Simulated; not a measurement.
# PPt3, PBEsol: a self-consistent calculation at fixed positions

Program: an electronic-structure code (development build), plane waves with its own PAW datasets. The cell is a known structure type with other elements put in, then strained and with its atoms displaced. It was generated, and needn't be a real material.

## Input

Lengths are in Å, energies in eV and positions fractional. Keys for the starting density, mixing and convergence are left out.

```yaml
crystal:
  lattice:
    - [3.9835, -0.120644, 0.031217]
    - [-0.120644, 4.006017, 0.032319]
    - [0.031217, 0.032319, 3.946043]
  atoms:
    - { symbol: P, position: [0.003891, 0.98724, 0.004441] }
    - { symbol: Pt, position: [0.015372, 0.49803, 0.501057] }
    - { symbol: Pt, position: [0.506627, 0.997073, 0.514145] }
    - { symbol: Pt, position: [0.502372, 0.484801, 0.987317] }
kpoints:
  mp_grid: { grid: [5, 5, 5], shift: [0.5, 0.5, 0.5] }
magnetization:
  spin_polarized: false
scf:
  occupations: { method: fermi_dirac }
  lower_state_search: "off"
hamiltonian:
  pseudopotentials: { kind: paw }
  xc: pbesol
basis:
  ecutwfc: 420
```

## Result

- Free energy: -37890.9131 eV per cell, -9472.7283 eV per atom (its zero depends on the PAW datasets)
- Energy extrapolated to zero smearing: -37890.8306 eV per cell
- Valence electrons: 59
- k-points at the start of the run: 63
- Spin: not polarised

Electrons near each atom are the smooth valence density's integral over a sphere (radii in Å: P 1.39, Pt 1.40). The spheres may overlap, only waves up to 11 Å⁻¹ are summed, and the values aren't ionic charges.

| Atom | Electrons |
|---|---|
| P 1 | 4.27 |
| Pt 2 | 16.99 |
| Pt 3 | 16.99 |
| Pt 4 | 16.99 |

Long-wave Fourier components of the smooth valence density, as its integral over the cell times exp(-iG·r), in electrons:

| h k l | d, Å | Re | Im |
|---|---|---|---|
| 0 1 0 | 4.000 | -10.6 | -0.98 |
| 1 0 0 | 3.978 | -10.7 | -0.60 |
| 0 0 1 | 3.945 | -10.6 | 2.25 |
| 1 -1 0 | 2.910 | -8.98 | 0.46 |
| 0 1 1 | 2.833 | -8.63 | -0.93 |
| 1 0 1 | 2.825 | -8.81 | -1.02 |
| 0 1 -1 | 2.785 | -8.64 | -0.90 |
| 1 0 -1 | 2.778 | -8.61 | 2.34 |
| 1 1 0 | 2.739 | -8.58 | 1.94 |
| 1 -1 -1 | 2.342 | 24.9 | -2.18 |
| 1 -1 1 | 2.341 | 25.0 | -2.49 |
| 1 1 1 | 2.275 | 23.9 | -0.32 |
| 1 1 -1 | 2.226 | 23.3 | -0.04 |
| 0 2 0 | 2.000 | 19.3 | 1.64 |

This state isn't known to be the ground state.
